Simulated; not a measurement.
# WSr2O6Co, PBE with spin-orbit coupling: a self-consistent calculation at fixed positions

Program: an electronic-structure code (development build), plane waves with its own PAW datasets. The cell is a known structure type with other elements put in, then strained and with its atoms displaced. It was generated, and needn't be a real material.

## Input

Lengths are in Å, energies in eV and positions fractional. Keys for the starting density, mixing and convergence are left out.

```yaml
crystal:
  lattice:
    - [0.06863, 3.995715, 4.083639]
    - [4.100732, 0.047727, 4.104542]
    - [4.079132, 3.995019, 0.069327]
  atoms:
    - { symbol: W, position: [0.990808, 0.999958, 0.005547] }
    - { symbol: Sr, position: [0.254305, 0.254269, 0.234937] }
    - { symbol: Sr, position: [0.743902, 0.740868, 0.7546] }
    - { symbol: O, position: [0.730093, 0.255675, 0.263193] }
    - { symbol: O, position: [0.250958, 0.748512, 0.244851] }
    - { symbol: O, position: [0.247722, 0.738436, 0.761701] }
    - { symbol: O, position: [0.754613, 0.232932, 0.75243] }
    - { symbol: O, position: [0.246441, 0.243873, 0.746529] }
    - { symbol: O, position: [0.747475, 0.759813, 0.254218] }
    - { symbol: Co, position: [0.491509, 0.510948, 0.495651] }
kpoints:
  mp_grid: { grid: [4, 4, 4], shift: [0.5, 0.5, 0.5] }
magnetization:
  noncollinear: true
  spin_orbit: true
scf:
  occupations: { method: methfessel_paxton, width: 0.101 }
hamiltonian:
  pseudopotentials: { kind: paw_fr }
  xc: pbe
basis:
  ecutwfc: 420
```

## Result

- Free energy: -26037.1838 eV per cell, -2603.7184 eV per atom (its zero depends on the PAW datasets)
- Energy extrapolated to zero smearing: -26037.1832 eV per cell
- Valence electrons: 87
- k-points at the start of the run: 32
- Spin: spinor wavefunctions, with every site's spin moment under 0.01 μB

Electrons near each atom are the smooth valence density's integral over a sphere (radii in Å: W 1.40, Sr 1.40, O 0.95, Co 1.39). The spheres may overlap, only waves up to 11 Å⁻¹ are summed, and the values aren't ionic charges.

| Atom | Electrons |
|---|---|
| W 1 | 12.87 |
| Sr 2 | 7.99 |
| Sr 3 | 7.99 |
| O 4 | 5.65 |
| O 5 | 5.70 |
| O 6 | 5.67 |
| O 7 | 5.69 |
| O 8 | 5.66 |
| O 9 | 5.70 |
| Co 10 | 16.98 |

Long-wave Fourier components of the smooth valence density, as its integral over the cell times exp(-iG·r), in electrons:

| h k l | d, Å | Re | Im |
|---|---|---|---|
| 1 1 1 | 4.723 | -3.64 | 0.05 |
| 0 1 0 | 4.648 | -4.58 | 1.00 |
| 1 0 0 | 4.618 | -5.42 | -0.27 |
| 0 0 1 | 4.617 | -3.74 | -0.70 |
| 1 1 0 | 4.059 | 21.3 | 1.33 |
| 0 1 1 | 4.055 | 21.3 | -0.34 |
| 1 0 1 | 3.971 | 21.2 | 1.05 |
| 1 2 1 | 2.901 | 19.1 | 0.82 |
| 2 1 1 | 2.855 | 18.8 | 2.06 |
| 1 1 2 | 2.854 | 18.8 | 1.27 |
| 1 0 -1 | 2.837 | 18.8 | -1.00 |
| 0 1 -1 | 2.822 | 18.5 | -0.60 |
| 1 -1 0 | 2.821 | 18.6 | 2.27 |
| 2 2 1 | 2.468 | -7.72 | 0.42 |

A later search on this cell and these settings reached a state 48 meV per atom lower, so the state above isn't the ground state.
